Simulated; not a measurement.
# Cd4Ag2Au2, PBE: a self-consistent calculation at fixed positions

Program: an electronic-structure code (development build), plane waves with its own PAW datasets. The cell is a crystal's, with a point defect. It was generated, and needn't be a real material.

## Input

Lengths are in Å, energies in eV and positions fractional. Keys for the starting density, mixing and convergence are left out.

```yaml
crystal:
  lattice:
    - [-3.383203, 6.80848, 3.416665]
    - [3.396088, 0.029743, 3.370065]
    - [3.386752, 3.386474, 0.03908]
  atoms:
    - { symbol: Cd, position: [0.022288, 0.96516, 0.026476] }
    - { symbol: Ag, position: [0.507941, 0.507314, 0.986253] }
    - { symbol: Cd, position: [0.077494, 0.32225, 0.318817] }
    - { symbol: Cd, position: [0.615995, 0.948779, 0.251722] }
    - { symbol: Cd, position: [0.345898, 0.125583, 0.788988] }
    - { symbol: Ag, position: [0.837935, 0.641576, 0.768129] }
    - { symbol: Au, position: [0.264531, 0.682592, 0.492878] }
    - { symbol: Au, position: [0.750402, 0.253444, 0.535951] }
kpoints:
  mp_grid: { grid: [3, 5, 5], shift: [0.0, 0.5, 0.5] }
magnetization:
  spin_polarized: false
scf:
  occupations: { method: fermi_dirac, width: 0.1265 }
  lower_state_search: "off"
hamiltonian:
  pseudopotentials: { kind: paw }
  xc: pbe
basis:
  ecutwfc: 420
```

## Result

- Free energy: -74496.9104 eV per cell, -9312.1138 eV per atom (its zero depends on the PAW datasets)
- Energy extrapolated to zero smearing: -74496.8485 eV per cell
- Valence electrons: 156
- k-points at the start of the run: 38
- Spin: not polarised

Electrons near each atom are the smooth valence density's integral over a sphere (radii in Å: Cd 1.40, Ag 1.40, Au 1.40). The spheres may overlap, only waves up to 11 Å⁻¹ are summed, and the values aren't ionic charges.

| Atom | Electrons |
|---|---|
| Cd 1 | 18.85 |
| Ag 2 | 18.09 |
| Cd 3 | 18.85 |
| Cd 4 | 18.80 |
| Cd 5 | 18.91 |
| Ag 6 | 18.10 |
| Au 7 | 17.87 |
| Au 8 | 17.88 |

Long-wave Fourier components of the smooth valence density, as the integral over the cell of the density times exp(-iG·r), in electrons:

| h k l | d, Å | Re | Im |
|---|---|---|---|
| 1 0 0 | 7.842 | 0.49 | 1.80 |
| 0 1 1 | 4.095 | 6.66 | -1.45 |
| 1 0 1 | 4.059 | -5.77 | -5.44 |
| 0 1 0 | 4.045 | 3.94 | -5.93 |
| 1 1 1 | 3.931 | 5.85 | -4.04 |
| 2 0 0 | 3.921 | -0.14 | -3.75 |
| 1 -1 0 | 3.885 | 3.41 | 1.01 |
| 0 0 1 | 3.871 | 0.90 | 1.30 |
| 1 -1 -1 | 3.388 | 0.00 | -32.8 |
| 2 0 1 | 3.388 | -3.82 | -21.6 |
| 1 1 0 | 3.362 | 0.33 | -3.40 |
| 2 1 1 | 3.127 | -14.3 | 6.99 |
| 2 -1 0 | 3.102 | 10.3 | -6.77 |
| 1 0 -1 | 3.081 | -4.22 | 4.95 |

This state isn't known to be the ground state.
